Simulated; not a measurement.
# La4Ce2O8, PBE: a self-consistent calculation at fixed positions

Program: an electronic-structure code (development build), plane waves with its own PAW datasets. The cell is disordered. It was generated, and needn't be a real material.

## Input

Lengths are in Å, energies in eV and positions fractional. Keys for the starting density, mixing and convergence are left out.

```yaml
crystal:
  lattice:
    - [6.230636, -0.634483, 1.613663]
    - [-0.490021, 7.751586, 1.33814]
    - [0.812093, 0.486002, 5.262894]
  atoms:
    - { symbol: La, position: [0.962397, 0.932276, 0.758028] }
    - { symbol: La, position: [0.87175, 0.667717, 0.368621] }
    - { symbol: La, position: [0.745239, 0.426262, 0.006289] }
    - { symbol: La, position: [0.065282, 0.174062, 0.129594] }
    - { symbol: Ce, position: [0.412462, 0.914478, 0.012021] }
    - { symbol: Ce, position: [0.311968, 0.662105, 0.653871] }
    - { symbol: O, position: [0.581895, 0.668606, 0.154289] }
    - { symbol: O, position: [0.545999, 0.044418, 0.44456] }
    - { symbol: O, position: [0.665712, 0.899174, 0.253648] }
    - { symbol: O, position: [0.685857, 0.899939, 0.549794] }
    - { symbol: O, position: [0.378732, 0.426448, 0.989669] }
    - { symbol: O, position: [0.346189, 0.589705, 0.124409] }
    - { symbol: O, position: [0.744775, 0.290218, 0.471975] }
    - { symbol: O, position: [0.413707, 0.396525, 0.488024] }
kpoints:
  mp_grid: { grid: [3, 3, 4], shift: [0.0, 0.0, 0.5] }
magnetization:
  spin_polarized: false
scf:
  occupations: { method: fermi_dirac }
  lower_state_search: "off"
hamiltonian:
  pseudopotentials: { kind: paw }
  xc: pbe
basis:
  ecutwfc: 420
```

## Result

- Free energy: -42679.9842 eV per cell, -3048.5703 eV per atom (its zero depends on the PAW datasets)
- Energy extrapolated to zero smearing: -42679.6934 eV per cell
- Valence electrons: 116
- k-points at the start of the run: 18
- Spin: not polarised

Electrons near each atom are the smooth valence density's integral over a sphere (radii in Å: La 1.40, Ce 1.40, O 0.95). The spheres may overlap, only waves up to 11 Å⁻¹ are summed, and the values aren't ionic charges.

| Atom | Electrons |
|---|---|
| La 1 | 8.48 |
| La 2 | 8.44 |
| La 3 | 8.37 |
| La 4 | 8.37 |
| Ce 5 | 9.53 |
| Ce 6 | 9.47 |
| O 7 | 5.63 |
| O 8 | 5.47 |
| O 9 | 5.67 |
| O 10 | 5.68 |
| O 11 | 5.60 |
| O 12 | 5.56 |
| O 13 | 5.46 |
| O 14 | 5.43 |

Long-wave Fourier components of the smooth valence density, as its integral over the cell times exp(-iG·r), in electrons:

| h k l | d, Å | Re | Im |
|---|---|---|---|
| 0 1 0 | 7.427 | -0.90 | 14.8 |
| 1 0 0 | 5.810 | -17.6 | 8.02 |
| 1 -1 0 | 5.202 | 5.59 | 14.1 |
| 1 0 1 | 4.778 | 9.07 | -5.76 |
| 0 1 1 | 4.689 | -6.76 | 1.91 |
| 0 0 1 | 4.685 | 1.80 | -12.2 |
| 1 1 1 | 4.282 | -3.27 | -7.67 |
| 1 1 0 | 4.132 | 6.10 | 1.74 |
| 1 -1 1 | 3.798 | 9.95 | -1.05 |
| 0 2 0 | 3.713 | 7.33 | 8.94 |
| 1 -2 0 | 3.524 | 1.61 | 6.18 |
| 0 2 1 | 3.499 | -0.90 | 5.83 |
| 0 1 -1 | 3.494 | -5.31 | -2.36 |
| 1 -1 -1 | 3.233 | 2.18 | 4.02 |

This state isn't known to be the ground state.
